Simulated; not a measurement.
# TiCo, r2SCAN: a self-consistent calculation at fixed positions

Program: an electronic-structure code (development build), plane waves with its own PAW datasets. The cell is a known structure type with other elements put in, then strained and with its atoms displaced. It was generated, and needn't be a real material.

## Input

Lengths are in Å, energies in eV and positions fractional. Keys for the starting density, mixing and convergence are left out.

```yaml
crystal:
  lattice:
    - [2.95081, 0.017079, 0.046121]
    - [0.017079, 3.055753, -0.000883]
    - [0.046121, -0.000883, 2.981614]
  atoms:
    - { symbol: Ti, position: [0.461088, 0.479948, 0.48779] }
    - { symbol: Co, position: [0.005845, 0.992542, 0.98208] }
kpoints:
  mp_grid: { grid: [6, 6, 6], shift: [0.5, 0.0, 0.0] }
magnetization:
  spin_polarized: false
scf:
  occupations: { method: fermi_dirac }
  lower_state_search: "off"
hamiltonian:
  pseudopotentials: { kind: paw }
  xc: r2scan
basis:
  ecutwfc: 500
```

## Result

- Free energy: -7636.4165 eV per cell, -3818.2083 eV per atom (its zero depends on the PAW datasets)
- Energy extrapolated to zero smearing: -7636.3748 eV per cell
- Valence electrons: 29
- k-points at the start of the run: 108
- Spin: not polarised

Electrons near each atom are the smooth valence density's integral over a sphere (radii in Å: Ti 1.40, Co 1.39). The spheres may overlap, only waves up to 11 Å⁻¹ are summed, and the values aren't ionic charges.

| Atom | Electrons |
|---|---|
| Ti 1 | 11.13 |
| Co 2 | 16.91 |

Long-wave Fourier components of the smooth valence density, as its integral over the cell times exp(-iG·r), in electrons:

| h k l | d, Å | Re | Im |
|---|---|---|---|
| 0 1 0 | 3.056 | 5.44 | -0.34 |
| 0 0 1 | 2.981 | 5.32 | 0.87 |
| 1 0 0 | 2.950 | 5.59 | -2.22 |
| 0 1 -1 | 2.135 | 15.2 | -0.41 |
| 1 1 0 | 2.134 | 14.9 | 1.96 |
| 0 1 1 | 2.133 | 15.0 | 2.63 |
| 1 0 1 | 2.130 | 14.9 | 2.38 |
| 1 -1 0 | 2.110 | 15.0 | -0.23 |
| 1 0 -1 | 2.065 | 14.6 | -0.64 |
| 1 1 1 | 1.754 | 4.73 | -0.69 |
| 1 -1 1 | 1.741 | 4.46 | -0.52 |
| 1 1 -1 | 1.718 | 4.47 | -1.95 |
| 1 -1 -1 | 1.704 | 4.18 | -1.74 |
| 0 2 0 | 1.528 | 10.2 | 1.45 |

This state isn't known to be the ground state.
